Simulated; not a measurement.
# Mn2Ta2Rb2, r2SCANh: a self-consistent calculation at fixed positions

Program: an electronic-structure code (development build), plane waves with its own PAW datasets. The cell is a known structure type with other elements put in, then strained and with its atoms displaced. It was generated, and needn't be a real material.

## Input

Lengths are in Å, energies in eV and positions fractional. Keys for the starting density, mixing and convergence are left out.

```yaml
crystal:
  lattice:
    - [4.243705, 0.065576, -0.064084]
    - [0.065576, 4.248171, 0.092288]
    - [-0.119501, 0.172094, 7.896713]
  atoms:
    - { symbol: Mn, position: [0.956351, 0.980895, 0.003569], spin: 4.5 }
    - { symbol: Mn, position: [0.513786, 0.470605, 0.994754], spin: 4.5 }
    - { symbol: Ta, position: [0.984617, 0.472228, 0.188456] }
    - { symbol: Ta, position: [0.484124, 0.972288, 0.838885] }
    - { symbol: Rb, position: [0.020918, 0.532055, 0.65271] }
    - { symbol: Rb, position: [0.481942, 0.021067, 0.370475] }
kpoints:
  mp_grid: { grid: [4, 4, 3], shift: [0, 0, 0] }
magnetization:
  spin_polarized: true
scf:
  occupations: { method: fermi_dirac }
hamiltonian:
  pseudopotentials: { kind: paw }
  xc: r2scanh
basis:
  ecutwfc: 500
```

## Result

- Free energy: -34238.8883 eV per cell, -5706.4814 eV per atom (its zero depends on the PAW datasets)
- Energy extrapolated to zero smearing: -34238.8511 eV per cell
- Valence electrons: 74
- k-points at the start of the run: 26
- Spin: collinear
- Total spin moment of the cell: about 0.9 μB

Electrons near each atom are the smooth valence density's integral over a sphere (radii in Å: Mn 1.40, Ta 1.40, Rb 1.40). The spheres may overlap, only waves up to 11 Å⁻¹ are summed, and the values aren't ionic charges. The spin moments are the program's own, from other spheres that don't overlap.

| Atom | Electrons | Spin moment, μB |
|---|---|---|
| Mn 1 | 14.72 | 3.04 |
| Mn 2 | 14.72 | 3.06 |
| Ta 3 | 11.31 | -1.32 |
| Ta 4 | 11.51 | -1.12 |
| Rb 5 | 7.57 | -0.11 |
| Rb 6 | 7.57 | -0.12 |

Long-wave Fourier components of the smooth valence density, as its integral over the cell times exp(-iG·r), in electrons:

| h k l | d, Å | Re | Im |
|---|---|---|---|
| 0 0 1 | 7.888 | 29.1 | -0.04 |
| 0 1 0 | 4.244 | 0.21 | -0.38 |
| 1 0 0 | 4.241 | -0.46 | 3.07 |
| 0 0 2 | 3.944 | 11.8 | 2.28 |
| 0 1 1 | 3.808 | -3.07 | 5.11 |
| 1 0 -1 | 3.785 | -2.68 | 12.0 |
| 1 0 1 | 3.687 | 0.52 | -2.14 |
| 0 1 -1 | 3.670 | 4.43 | -6.22 |
| 1 1 0 | 3.049 | -1.04 | 2.87 |
| 0 1 2 | 2.955 | 2.66 | 16.3 |
| 1 -1 0 | 2.953 | -0.84 | -1.45 |
| 1 0 -2 | 2.934 | -4.25 | 22.8 |
| 1 1 1 | 2.853 | 17.6 | 2.93 |
| 1 0 2 | 2.844 | -2.12 | -14.8 |

This state isn't known to be the ground state.
